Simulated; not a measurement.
# Ti2YS3, a composed functional: a self-consistent calculation at fixed positions

Program: an electronic-structure code (development build), plane waves with its own PAW datasets. The cell is a crystal's, with a point defect. It was generated, and needn't be a real material.

## Input

Lengths are in Å, energies in eV and positions fractional. Keys for the starting density, mixing and convergence are left out.

```yaml
crystal:
  lattice:
    - [3.52095, -0.040339, 0.018402]
    - [-1.795409, 3.06685, 0.036106]
    - [-1.72463, 1.17074, 9.225392]
  atoms:
    - { symbol: Ti, position: [0.498184, 0.500819, 0.498874] }
    - { symbol: Ti, position: [0.362809, 0.629703, 0.13178] }
    - { symbol: "Y", position: [0.610978, 0.355927, 0.868055] }
    - { symbol: S, position: [0.983719, 0.988846, 0.991878] }
    - { symbol: S, position: [0.226354, 0.784095, 0.692438] }
    - { symbol: S, position: [0.767607, 0.199065, 0.318893] }
kpoints:
  mp_grid: { grid: [6, 6, 2], shift: [0.0, 0.0, 0.5] }
magnetization:
  spin_polarized: false
scf:
  occupations: { method: fermi_dirac, width: 0.0361 }
  lower_state_search: "off"
hamiltonian:
  pseudopotentials: { kind: paw }
  xc: { exchange: r2scan, correlation: pbe }
basis:
  ecutwfc: 500
```

## Result

- Free energy: -11593.4172 eV per cell, -1932.2362 eV per atom (its zero depends on the PAW datasets)
- Energy extrapolated to zero smearing: -11593.4091 eV per cell
- Valence electrons: 53
- k-points at the start of the run: 36
- Spin: not polarised

Electrons near each atom are the smooth valence density's integral over a sphere (radii in Å: Ti 1.40, Y 1.40, S 1.32). The spheres may overlap, only waves up to 11 Å⁻¹ are summed, and the values aren't ionic charges.

| Atom | Electrons |
|---|---|
| Ti 1 | 10.64 |
| Ti 2 | 11.05 |
| Y 3 | 9.68 |
| S 4 | 6.16 |
| S 5 | 5.62 |
| S 6 | 5.48 |

Long-wave Fourier components of the smooth valence density, as its integral over the cell times exp(-iG·r), in electrons:

| h k l | d, Å | Re | Im |
|---|---|---|---|
| 0 0 1 | 9.216 | 4.38 | -0.54 |
| 0 0 2 | 4.608 | 6.20 | -0.63 |
| 0 0 3 | 3.072 | -9.60 | -1.56 |
| 1 -1 -1 | 3.062 | -14.7 | 0.75 |
| 0 1 0 | 3.017 | -11.5 | 1.45 |
| 1 0 0 | 3.007 | -12.7 | -1.93 |
| 1 -1 0 | 3.002 | 4.04 | 2.26 |
| 0 1 1 | 2.993 | 6.03 | 2.24 |
| 1 0 -1 | 2.933 | 5.36 | -2.01 |
| 1 -1 -2 | 2.818 | 1.89 | -0.74 |
| 1 0 1 | 2.790 | 1.41 | -0.46 |
| 0 1 -1 | 2.757 | 0.97 | -0.18 |
| 0 1 2 | 2.701 | 6.84 | 1.85 |
| 1 -1 1 | 2.684 | 6.24 | 1.53 |

This state isn't known to be the ground state.
